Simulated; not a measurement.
# Os2Pt4, a composed functional: a self-consistent calculation at fixed positions

Program: an electronic-structure code (development build), plane waves with its own PAW datasets. The cell is a known structure type with other elements put in, then strained and with its atoms displaced. It was generated, and needn't be a real material.

## Input

Lengths are in Å, energies in eV and positions fractional. Keys for the starting density, mixing and convergence are left out.

```yaml
crystal:
  lattice:
    - [-0.017337, 3.53707, 3.535587]
    - [3.476396, 0.028308, 3.489941]
    - [3.551545, 3.566573, -0.046841]
  atoms:
    - { symbol: Os, position: [0.923001, 0.050548, 0.02839] }
    - { symbol: Os, position: [0.283694, 0.280537, 0.268126] }
    - { symbol: Pt, position: [0.586554, 0.646432, 0.634103] }
    - { symbol: Pt, position: [0.145677, 0.619549, 0.616912] }
    - { symbol: Pt, position: [0.630058, 0.68269, 0.079976] }
    - { symbol: Pt, position: [0.649271, 0.114305, 0.635316] }
kpoints:
  mp_grid: { grid: [3, 3, 3], shift: [0, 0, 0] }
magnetization:
  spin_polarized: false
scf:
  occupations: { method: fermi_dirac }
hamiltonian:
  pseudopotentials: { kind: paw }
  xc:
    exchange: pbe
    correlation: pbe
    exx: { coeff: 0.246, omega: 0.234 }
basis:
  ecutwfc: 420
```

## Result

The hybrid ran on the mesh above. Its free energy and density were then corrected to a 5×5×4 mesh, by adding the change that a PBE run showed between the two meshes.

- Free energy: -72864.6697 eV per cell, -12144.1116 eV per atom (its zero depends on the PAW datasets)
- Valence electrons: 104
- k-points at the start of the run: 14
- Spin: not polarised

Electrons near each atom are the smooth valence density's integral over a sphere (radii in Å: Os 1.40, Pt 1.40). The spheres may overlap, only waves up to 11 Å⁻¹ are summed, and the values aren't ionic charges.

| Atom | Electrons |
|---|---|
| Os 1 | 14.66 |
| Os 2 | 14.65 |
| Pt 3 | 17.72 |
| Pt 4 | 17.69 |
| Pt 5 | 17.81 |
| Pt 6 | 17.91 |

Long-wave Fourier components of the smooth valence density, as its integral over the cell times exp(-iG·r), in electrons:

| h k l | d, Å | Re | Im |
|---|---|---|---|
| 0 0 1 | 4.137 | -6.06 | 9.30 |
| 1 0 0 | 4.091 | -12.8 | 11.1 |
| 1 1 1 | 4.064 | -5.03 | -5.63 |
| 0 1 0 | 4.021 | -4.62 | 8.38 |
| 1 0 1 | 3.537 | -2.43 | 6.63 |
| 1 1 0 | 3.535 | -0.50 | 6.82 |
| 0 1 1 | 3.521 | -1.14 | -1.63 |
| 1 0 -1 | 2.528 | 13.2 | 10.1 |
| 1 1 2 | 2.516 | 12.9 | -9.05 |
| 0 1 -1 | 2.501 | 16.2 | 1.79 |
| 2 1 1 | 2.501 | 11.7 | -6.46 |
| 1 -1 0 | 2.475 | 11.3 | 14.5 |
| 1 2 1 | 2.463 | 11.1 | -9.55 |
| 0 1 2 | 2.150 | 15.9 | 12.3 |

This state isn't known to be the ground state.
